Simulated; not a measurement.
# Pt4Er4Ge7Pd, revPBE: a self-consistent calculation at fixed positions

Program: an electronic-structure code (development build), plane waves with its own PAW datasets. The cell is a crystal's, with a point defect. It was generated, and needn't be a real material.

## Input

Lengths are in Å, energies in eV and positions fractional. Keys for the starting density, mixing and convergence are left out.

```yaml
crystal:
  lattice:
    - [-0.202746, 0.099623, 8.414282]
    - [4.225935, -0.149924, -0.100016]
    - [1.930141, 8.201509, -4.16399]
  atoms:
    - { symbol: Pt, position: [0.40376, 0.371328, 0.295995] }
    - { symbol: Pt, position: [0.097635, 0.636227, 0.71494] }
    - { symbol: Pt, position: [0.579231, 0.629636, 0.679742] }
    - { symbol: Pt, position: [0.915338, 0.34899, 0.303158] }
    - { symbol: Er, position: [0.694117, 0.834531, 0.368508] }
    - { symbol: Er, position: [0.321022, 0.182298, 0.626396] }
    - { symbol: Ge, position: [0.596874, 0.432015, 0.18417] }
    - { symbol: Ge, position: [0.414442, 0.581078, 0.826259] }
    - { symbol: Ge, position: [0.072649, 0.432883, 0.171652] }
    - { symbol: Ge, position: [0.934772, 0.598229, 0.851612] }
    - { symbol: Er, position: [0.24474, 0.990714, 0.987591] }
    - { symbol: Er, position: [0.730995, 0.999533, 0.998644] }
    - { symbol: Ge, position: [0.636789, 0.212415, 0.595514] }
    - { symbol: Ge, position: [0.053972, 0.831524, 0.416683] }
    - { symbol: Pd, position: [0.365577, 0.79096, 0.425767] }
    - { symbol: Ge, position: [0.976298, 0.24227, 0.594367] }
kpoints:
  mp_grid: { grid: [3, 4, 2], shift: [0.5, 0.5, 0.0] }
magnetization:
  spin_polarized: false
scf:
  occupations: { method: gaussian, width: 0.0738 }
  lower_state_search: "off"
hamiltonian:
  pseudopotentials: { kind: paw }
  xc: revpbe
basis:
  ecutwfc: 420
```

## Result

- Free energy: -135583.8950 eV per cell, -8473.9934 eV per atom (its zero depends on the PAW datasets)
- Energy extrapolated to zero smearing: -135583.7252 eV per cell
- Valence electrons: 276
- k-points at the start of the run: 12
- Spin: not polarised

Electrons near each atom are the smooth valence density's integral over a sphere (radii in Å: Pt 1.40, Er 1.40, Ge 1.40, Pd 1.40). The spheres may overlap, only waves up to 11 Å⁻¹ are summed, and the values aren't ionic charges.

| Atom | Electrons |
|---|---|
| Pt 1 | 17.34 |
| Pt 2 | 17.61 |
| Pt 3 | 17.62 |
| Pt 4 | 17.62 |
| Er 5 | 20.28 |
| Er 6 | 20.34 |
| Ge 7 | 13.52 |
| Ge 8 | 13.44 |
| Ge 9 | 13.39 |
| Ge 10 | 13.19 |
| Er 11 | 19.93 |
| Er 12 | 19.92 |
| Ge 13 | 13.43 |
| Ge 14 | 13.33 |
| Pd 15 | 17.83 |
| Ge 16 | 13.56 |

Long-wave Fourier components of the smooth valence density, as its integral over the cell times exp(-iG·r), in electrons:

| h k l | d, Å | Re | Im |
|---|---|---|---|
| 0 0 1 | 8.310 | -31.3 | 0.14 |
| 1 0 0 | 7.564 | -10.6 | -6.85 |
| 1 0 -1 | 7.440 | -8.25 | 4.98 |
| 1 0 1 | 4.670 | 25.7 | 2.55 |
| 1 0 -2 | 4.582 | 6.97 | -7.04 |
| 2 0 -1 | 4.203 | -30.0 | -9.58 |
| 0 0 2 | 4.155 | -12.1 | 5.02 |
| 0 1 0 | 4.154 | -12.7 | 3.54 |
| 0 1 1 | 4.020 | -6.61 | 1.22 |
| 1 -1 -1 | 3.840 | -16.7 | -1.43 |
| 2 0 0 | 3.782 | 5.29 | -4.61 |
| 2 0 -2 | 3.720 | -7.61 | 5.26 |
| 1 1 0 | 3.699 | -6.18 | -1.44 |
| 1 -1 0 | 3.586 | -3.00 | 3.78 |

This state isn't known to be the ground state.
